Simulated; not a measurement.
# Hg2Y2, r2SCAN: a self-consistent calculation at fixed positions

Program: an electronic-structure code (development build), plane waves with its own PAW datasets. The cell is strained, with displaced atoms. It was generated, and needn't be a real material.

## Input

Lengths are in Å, energies in eV and positions fractional. Keys for the starting density, mixing and convergence are left out.

```yaml
crystal:
  lattice:
    - [3.724242, -0.039663, -3.661042]
    - [0.013926, 3.720642, 0.053589]
    - [3.725323, 0.067515, 3.662123]
  atoms:
    - { symbol: Hg, position: [0.993565, 0.990329, 0.011566] }
    - { symbol: Hg, position: [0.497114, 0.026618, 0.511831] }
    - { symbol: "Y", position: [0.990295, 0.493822, 0.495966] }
    - { symbol: "Y", position: [0.514864, 0.442483, 0.011398] }
kpoints:
  mp_grid: { grid: [4, 5, 4], shift: [0.0, 0.5, 0.5] }
magnetization:
  spin_polarized: false
scf:
  occupations: { method: fermi_dirac, width: 0.0206 }
  lower_state_search: "off"
hamiltonian:
  pseudopotentials: { kind: paw }
  xc: r2scan
basis:
  ecutwfc: 500
```

## Result

- Free energy: -35377.3972 eV per cell, -8844.3493 eV per atom (its zero depends on the PAW datasets)
- Energy extrapolated to zero smearing: -35377.3955 eV per cell
- Valence electrons: 62
- k-points at the start of the run: 40
- Spin: not polarised

Electrons near each atom are the smooth valence density's integral over a sphere (radii in Å: Hg 1.40, Y 1.40). The spheres may overlap, only waves up to 11 Å⁻¹ are summed, and the values aren't ionic charges.

| Atom | Electrons |
|---|---|
| Hg 1 | 18.73 |
| Hg 2 | 18.74 |
| Y 3 | 8.76 |
| Y 4 | 8.78 |

Long-wave Fourier components of the smooth valence density, as its integral over the cell times exp(-iG·r), in electrons:

| h k l | d, Å | Re | Im |
|---|---|---|---|
| 0 0 1 | 5.222 | -0.01 | -0.77 |
| 1 0 0 | 5.221 | 0.01 | 1.64 |
| 1 0 1 | 3.725 | 16.5 | -0.79 |
| 0 1 0 | 3.719 | 16.6 | -4.10 |
| 1 0 -1 | 3.660 | 16.1 | 2.90 |
| 0 1 1 | 3.067 | 0.58 | 1.72 |
| 1 -1 0 | 3.052 | -0.32 | -5.04 |
| 1 1 0 | 3.007 | -0.08 | 4.01 |
| 0 1 -1 | 2.993 | 0.42 | 0.74 |
| 1 -1 -1 | 2.648 | 30.3 | 1.78 |
| 1 1 1 | 2.642 | 30.6 | -0.73 |
| 1 -1 1 | 2.622 | 30.0 | -1.78 |
| 0 0 2 | 2.611 | 30.3 | -3.60 |
| 2 0 0 | 2.611 | 30.4 | 1.00 |

This state isn't known to be the ground state.
